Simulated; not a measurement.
# Sn2Sb2Na2, a composed functional: a self-consistent calculation at fixed positions

Program: an electronic-structure code (development build), plane waves with its own PAW datasets. The cell is a known structure type with other elements put in, at an estimated volume. It was generated, and needn't be a real material.

## Input

Lengths are in Å, energies in eV and positions fractional. Keys for the starting density, mixing and convergence are left out.

```yaml
crystal:
  lattice:
    - [2.085881, 3.61285, 0.0]
    - [-2.085881, 3.61285, 0.0]
    - [0.0, 0.0, 12.225393]
  atoms:
    - { symbol: Sn, position: [0.0, 0.0, 0.35787] }
    - { symbol: Sn, position: [0.0, 0.0, 0.85787] }
    - { symbol: Sb, position: [0.33333, 0.33334, 0.4737] }
    - { symbol: Sb, position: [0.66667, 0.66666, 0.9737] }
    - { symbol: Na, position: [0.66667, 0.66666, 0.6437] }
    - { symbol: Na, position: [0.33333, 0.33334, 0.1437] }
kpoints:
  mp_grid: { grid: [5, 5, 2], shift: [0.0, 0.0, 0.0] }
magnetization:
  spin_polarized: false
scf:
  occupations: { method: fermi_dirac }
  lower_state_search: "off"
hamiltonian:
  pseudopotentials: { kind: paw }
  xc: { exchange: { pbe: 0.64, slater: 0.36 }, correlation: pbe }
basis:
  ecutwfc: 420
```

## Result

- Free energy: -27674.6089 eV per cell, -4612.4348 eV per atom (its zero depends on the PAW datasets)
- Energy extrapolated to zero smearing: -27674.5919 eV per cell
- Valence electrons: 76
- k-points at the start of the run: 10
- Spin: not polarised

Electrons near each atom are the smooth valence density's integral over a sphere (radii in Å: Sn 1.40, Sb 1.40, Na 1.40). The spheres may overlap, only waves up to 11 Å⁻¹ are summed, and the values aren't ionic charges.

| Atom | Electrons |
|---|---|
| Sn 1 | 12.28 |
| Sn 2 | 12.28 |
| Sb 3 | 13.23 |
| Sb 4 | 13.23 |
| Na 5 | 8.21 |
| Na 6 | 8.21 |

Long-wave Fourier components of the smooth valence density, as its integral over the cell times exp(-iG·r), in electrons:

| h k l | d, Å | Re | Im |
|---|---|---|---|
| 0 0 2 | 6.113 | 15.6 | 16.1 |
| 1 0 0 | 3.613 | 1.55 | 0.00 |
| 0 1 0 | 3.613 | 1.55 | 0.00 |
| 1 1 0 | 3.613 | 1.55 | 0.00 |
| 1 0 1 | 3.465 | -12.3 | 9.52 |
| 1 0 -1 | 3.465 | 12.3 | 9.52 |
| 0 1 1 | 3.465 | -12.3 | 9.52 |
| 0 1 -1 | 3.465 | 12.3 | 9.52 |
| 1 1 1 | 3.465 | 12.3 | -9.52 |
| 1 1 -1 | 3.465 | -12.3 | -9.52 |
| 1 0 2 | 3.110 | -10.8 | 20.0 |
| 1 0 -2 | 3.110 | -10.8 | -20.0 |
| 0 1 2 | 3.110 | -10.8 | 20.0 |
| 0 1 -2 | 3.110 | -10.8 | -20.0 |

This state isn't known to be the ground state.
